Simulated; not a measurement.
# Y4As12, a composed functional: a self-consistent calculation at fixed positions

Program: an electronic-structure code (development build), plane waves with its own PAW datasets. The cell is a known structure type with other elements put in, at an estimated volume. It was generated, and needn't be a real material.

## Input

Lengths are in Å, energies in eV and positions fractional. Keys for the starting density, mixing and convergence are left out.

```yaml
crystal:
  lattice:
    - [7.324524, 0.0, 0.0]
    - [0.0, 7.893992, 0.0]
    - [0.0, 0.0, 5.049429]
  atoms:
    - { symbol: "Y", position: [0.3677, 0.25, 0.0608] }
    - { symbol: "Y", position: [0.1323, 0.75, 0.5608] }
    - { symbol: "Y", position: [0.8677, 0.25, 0.4392] }
    - { symbol: "Y", position: [0.6323, 0.75, 0.9392] }
    - { symbol: As, position: [0.5228, 0.25, 0.5875] }
    - { symbol: As, position: [0.9772, 0.75, 0.0875] }
    - { symbol: As, position: [0.0228, 0.25, 0.9125] }
    - { symbol: As, position: [0.4772, 0.75, 0.4125] }
    - { symbol: As, position: [0.1638, 0.0639, 0.3781] }
    - { symbol: As, position: [0.3362, 0.9361, 0.8781] }
    - { symbol: As, position: [0.6638, 0.4361, 0.1219] }
    - { symbol: As, position: [0.8362, 0.5639, 0.6219] }
    - { symbol: As, position: [0.8362, 0.9361, 0.6219] }
    - { symbol: As, position: [0.6638, 0.0639, 0.1219] }
    - { symbol: As, position: [0.3362, 0.5639, 0.8781] }
    - { symbol: As, position: [0.1638, 0.4361, 0.3781] }
kpoints:
  mp_grid: { grid: [3, 3, 4], shift: [0.0, 0.0, 0.5] }
magnetization:
  spin_polarized: false
scf:
  occupations: { method: gaussian, width: 0.0511 }
  lower_state_search: "off"
hamiltonian:
  pseudopotentials: { kind: paw }
  xc: { exchange: pbe, correlation: lyp }
basis:
  ecutwfc: 420
```

## Result

- Free energy: -73655.2598 eV per cell, -4603.4537 eV per atom (its zero depends on the PAW datasets)
- Energy extrapolated to zero smearing: -73655.2537 eV per cell
- Valence electrons: 224
- k-points at the start of the run: 8
- Spin: not polarised

Electrons near each atom are the smooth valence density's integral over a sphere (radii in Å: Y 1.40, As 1.40). The spheres may overlap, only waves up to 11 Å⁻¹ are summed, and the values aren't ionic charges.

| Atom | Electrons |
|---|---|
| Y 1 | 9.60 |
| Y 2 | 9.60 |
| Y 3 | 9.60 |
| Y 4 | 9.60 |
| As 5 | 14.11 |
| As 6 | 14.11 |
| As 7 | 14.11 |
| As 8 | 14.11 |
| As 9 | 14.18 |
| As 10 | 14.18 |
| As 11 | 14.18 |
| As 12 | 14.18 |
| As 13 | 14.18 |
| As 14 | 14.18 |
| As 15 | 14.18 |
| As 16 | 14.18 |

Long-wave Fourier components of the smooth valence density, as its integral over the cell times exp(-iG·r), in electrons:

| h k l | d, Å | Re | Im |
|---|---|---|---|
| 0 1 1 | 4.254 | -12.0 | 0.00 |
| 0 1 -1 | 4.254 | 12.0 | 0.00 |
| 1 0 1 | 4.157 | -13.4 | 0.00 |
| 1 0 -1 | 4.157 | -13.4 | 0.00 |
| 0 2 0 | 3.947 | -9.86 | 0.00 |
| 1 1 1 | 3.678 | -1.87 | 0.00 |
| 1 1 -1 | 3.678 | -1.87 | 0.00 |
| 1 -1 1 | 3.678 | 1.87 | 0.00 |
| 1 -1 -1 | 3.678 | 1.87 | 0.00 |
| 2 0 0 | 3.662 | -1.44 | 0.00 |
| 2 1 0 | 3.322 | -17.8 | 0.00 |
| 2 -1 0 | 3.322 | 17.8 | 0.00 |
| 2 0 1 | 2.965 | -35.2 | 0.00 |
| 2 0 -1 | 2.965 | 35.2 | 0.00 |

This state isn't known to be the ground state.
